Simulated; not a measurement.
# In4Sr2As4, a composed functional: a self-consistent calculation at fixed positions

Program: an electronic-structure code (development build), plane waves with its own PAW datasets. The cell is strained, with displaced atoms. It was generated, and needn't be a real material.

## Input

Lengths are in Å, energies in eV and positions fractional. Keys for the starting density, mixing and convergence are left out.

```yaml
crystal:
  lattice:
    - [2.114774, 3.659061, -0.0104]
    - [-2.124225, 3.664517, 0.005649]
    - [-0.068835, -0.011765, 18.169931]
  atoms:
    - { symbol: In, position: [0.392116, 0.290662, 0.188554] }
    - { symbol: In, position: [0.661087, 0.712918, 0.690345] }
    - { symbol: In, position: [0.353548, 0.288214, 0.318797] }
    - { symbol: In, position: [0.697392, 0.691183, 0.832129] }
    - { symbol: Sr, position: [0.940428, 0.982918, 0.989069] }
    - { symbol: Sr, position: [0.962532, 0.019215, 0.509036] }
    - { symbol: As, position: [0.308133, 0.414425, 0.584284] }
    - { symbol: As, position: [0.673856, 0.63987, 0.116852] }
    - { symbol: As, position: [0.382382, 0.277943, 0.876384] }
    - { symbol: As, position: [0.704325, 0.640769, 0.396598] }
kpoints:
  mp_grid: { grid: [5, 5, 1], shift: [0.5, 0.5, 0.5] }
magnetization:
  spin_polarized: false
scf:
  occupations: { method: gaussian, width: 0.1842 }
  lower_state_search: "off"
hamiltonian:
  pseudopotentials: { kind: paw }
  xc: { exchange: r2scan, correlation: pbesol }
basis:
  ecutwfc: 500
```

## Result

- Free energy: -49092.0607 eV per cell, -4909.2061 eV per atom (its zero depends on the PAW datasets)
- Energy extrapolated to zero smearing: -49092.0508 eV per cell
- Valence electrons: 132
- k-points at the start of the run: 13
- Spin: not polarised

Electrons near each atom are the smooth valence density's integral over a sphere (radii in Å: In 1.40, Sr 1.40, As 1.40). The spheres may overlap, only waves up to 11 Å⁻¹ are summed, and the values aren't ionic charges.

| Atom | Electrons |
|---|---|
| In 1 | 11.57 |
| In 2 | 11.32 |
| In 3 | 11.53 |
| In 4 | 11.70 |
| Sr 5 | 8.01 |
| Sr 6 | 8.18 |
| As 7 | 14.16 |
| As 8 | 14.12 |
| As 9 | 14.42 |
| As 10 | 14.10 |

Long-wave Fourier components of the smooth valence density, as the integral over the cell of the density times exp(-iG·r), in electrons:

| h k l | d, Å | Re | Im |
|---|---|---|---|
| 0 0 1 | 18.169 | -2.01 | -0.29 |
| 0 0 2 | 9.085 | -1.23 | 4.37 |
| 0 0 3 | 6.056 | -12.6 | 5.14 |
| 0 0 4 | 4.542 | -34.2 | -4.86 |
| 0 1 0 | 3.673 | -24.7 | 0.11 |
| 1 0 0 | 3.665 | -30.0 | 9.40 |
| 1 1 0 | 3.662 | -30.4 | 7.19 |
| 0 0 5 | 3.634 | 0.24 | 6.09 |
| 0 1 1 | 3.604 | -1.99 | 1.95 |
| 1 0 -1 | 3.597 | -2.57 | 2.91 |
| 0 1 -1 | 3.596 | 15.0 | -3.83 |
| 1 1 -1 | 3.591 | -0.55 | -0.55 |
| 1 1 1 | 3.589 | -2.73 | -2.47 |
| 1 0 1 | 3.587 | -5.74 | 7.87 |

This state isn't known to be the ground state.
